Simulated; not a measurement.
# Rb2B2H8, PBE: a self-consistent calculation at fixed positions

Program: an electronic-structure code (development build), plane waves with its own PAW datasets. The cell matches entry 4315655 of the Crystallography Open Database, at 0.984 times its volume per atom.

## Input

Lengths are in Å, energies in eV and positions fractional. Keys for the starting density, mixing and convergence are left out.

```yaml
crystal:
  lattice:
    - [0.0, 4.979138, 0.0]
    - [4.979138, 0.0, 0.0]
    - [2.489569, 2.489569, -3.887313]
  atoms:
    - { symbol: Rb, position: [0.2329, 0.2329, 0.5342] }
    - { symbol: Rb, position: [0.7671, 0.7671, 0.4658] }
    - { symbol: B, position: [0.5, 0.0, 0.0] }
    - { symbol: B, position: [0.0, 0.5, 0.0] }
    - { symbol: H, position: [0.4551, 0.2043, 0.8406] }
    - { symbol: H, position: [0.7957, 0.2957, 0.1594] }
    - { symbol: H, position: [0.7043, 0.9551, 0.8406] }
    - { symbol: H, position: [0.0449, 0.5449, 0.1594] }
    - { symbol: H, position: [0.5449, 0.0449, 0.1594] }
    - { symbol: H, position: [0.2043, 0.4551, 0.8406] }
    - { symbol: H, position: [0.2957, 0.7957, 0.1594] }
    - { symbol: H, position: [0.9551, 0.7043, 0.8406] }
kpoints:
  mp_grid: { grid: [4, 4, 5], shift: [0.0, 0.0, 0.0] }
magnetization:
  spin_polarized: false
scf:
  occupations: { method: fermi_dirac }
  lower_state_search: "off"
hamiltonian:
  pseudopotentials: { kind: paw }
  xc: pbe
basis:
  ecutwfc: 420
```

## Result

- Free energy: -6972.6574 eV per cell, -581.0548 eV per atom (its zero depends on the PAW datasets)
- Energy extrapolated to zero smearing: -6972.6574 eV per cell
- Valence electrons: 32
- k-points at the start of the run: 27
- Spin: not polarised

Electrons near each atom are the smooth valence density's integral over a sphere (radii in Å: Rb 1.40, B 1.15, H 0.66). The spheres may overlap, only waves up to 11 Å⁻¹ are summed, and the values aren't ionic charges.

| Atom | Electrons |
|---|---|
| Rb 1 | 7.59 |
| Rb 2 | 7.59 |
| B 3 | 4.37 |
| B 4 | 4.37 |
| H 5 | 0.92 |
| H 6 | 0.92 |
| H 7 | 0.92 |
| H 8 | 0.92 |
| H 9 | 0.92 |
| H 10 | 0.92 |
| H 11 | 0.92 |
| H 12 | 0.92 |

Long-wave Fourier components of the smooth valence density, as its integral over the cell times exp(-iG·r), in electrons:

| h k l | d, Å | Re | Im |
|---|---|---|---|
| 0 1 0 | 4.193 | 1.24 | 0.00 |
| 0 1 1 | 4.193 | 1.24 | 0.00 |
| 1 0 0 | 4.193 | 1.24 | 0.00 |
| 1 0 1 | 4.193 | 1.24 | 0.00 |
| 0 0 1 | 3.887 | -2.94 | 0.00 |
| 1 1 1 | 3.521 | 2.98 | 0.00 |
| 1 -1 0 | 3.521 | 2.98 | 0.00 |
| 1 1 0 | 2.610 | -10.5 | 2.23 |
| 1 1 2 | 2.610 | -10.5 | -2.23 |
| 1 -1 1 | 2.610 | -10.5 | 2.23 |
| 1 -1 -1 | 2.610 | -10.5 | -2.23 |
| 0 2 1 | 2.490 | 8.66 | 0.00 |
| 2 0 1 | 2.490 | 8.66 | 0.00 |
| 0 1 2 | 2.299 | -1.68 | 0.00 |

This state isn't known to be the ground state.
